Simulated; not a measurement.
# CaAl2Pb2, PBE: a self-consistent calculation at fixed positions

Program: an electronic-structure code (development build), plane waves with its own PAW datasets. The cell is a known structure type with other elements put in, at an estimated volume. It was generated, and needn't be a real material.

## Input

Lengths are in Å, energies in eV and positions fractional. Keys for the starting density, mixing and convergence are left out.

```yaml
crystal:
  lattice:
    - [2.267922, 3.928151, 0.0]
    - [-2.267922, 3.928151, 0.0]
    - [0.0, 0.0, 7.84712]
  atoms:
    - { symbol: Ca, position: [0.0, 0.0, 0.0] }
    - { symbol: Al, position: [0.3333, 0.3334, 0.63] }
    - { symbol: Al, position: [0.6667, 0.6666, 0.37] }
    - { symbol: Pb, position: [0.3333, 0.3334, 0.27] }
    - { symbol: Pb, position: [0.6667, 0.6666, 0.73] }
kpoints:
  mp_grid: { grid: [5, 5, 3], shift: [0.0, 0.0, 0.5] }
magnetization:
  spin_polarized: false
scf:
  occupations: { method: fermi_dirac }
  lower_state_search: "off"
hamiltonian:
  pseudopotentials: { kind: paw }
  xc: pbe
basis:
  ecutwfc: 420
```

## Result

- Free energy: -26704.6546 eV per cell, -5340.9309 eV per atom (its zero depends on the PAW datasets)
- Energy extrapolated to zero smearing: -26704.6277 eV per cell
- Valence electrons: 44
- k-points at the start of the run: 24
- Spin: not polarised

Electrons near each atom are the smooth valence density's integral over a sphere (radii in Å: Ca 1.40, Al 1.40, Pb 1.40). The spheres may overlap, only waves up to 11 Å⁻¹ are summed, and the values aren't ionic charges.

| Atom | Electrons |
|---|---|
| Ca 1 | 8.34 |
| Al 2 | 1.97 |
| Al 3 | 1.97 |
| Pb 4 | 12.28 |
| Pb 5 | 12.28 |

Long-wave Fourier components of the smooth valence density, as its integral over the cell times exp(-iG·r), in electrons:

| h k l | d, Å | Re | Im |
|---|---|---|---|
| 0 0 1 | 7.847 | 2.48 | 0.00 |
| 0 1 0 | 3.928 | -3.94 | 0.00 |
| 1 1 0 | 3.928 | -3.93 | 0.00 |
| 1 0 0 | 3.928 | -3.93 | 0.00 |
| 0 0 2 | 3.924 | -11.9 | 0.00 |
| 0 1 1 | 3.513 | -6.07 | 0.00 |
| 0 1 -1 | 3.513 | 21.8 | 0.00 |
| 1 1 1 | 3.513 | 21.8 | 0.00 |
| 1 1 -1 | 3.513 | -6.07 | 0.00 |
| 1 0 1 | 3.513 | -6.07 | 0.00 |
| 1 0 -1 | 3.513 | 21.8 | 0.00 |
| 0 1 2 | 2.776 | 14.3 | 0.00 |
| 0 1 -2 | 2.776 | 9.47 | 0.00 |
| 1 0 2 | 2.776 | 14.3 | 0.00 |

This state isn't known to be the ground state.
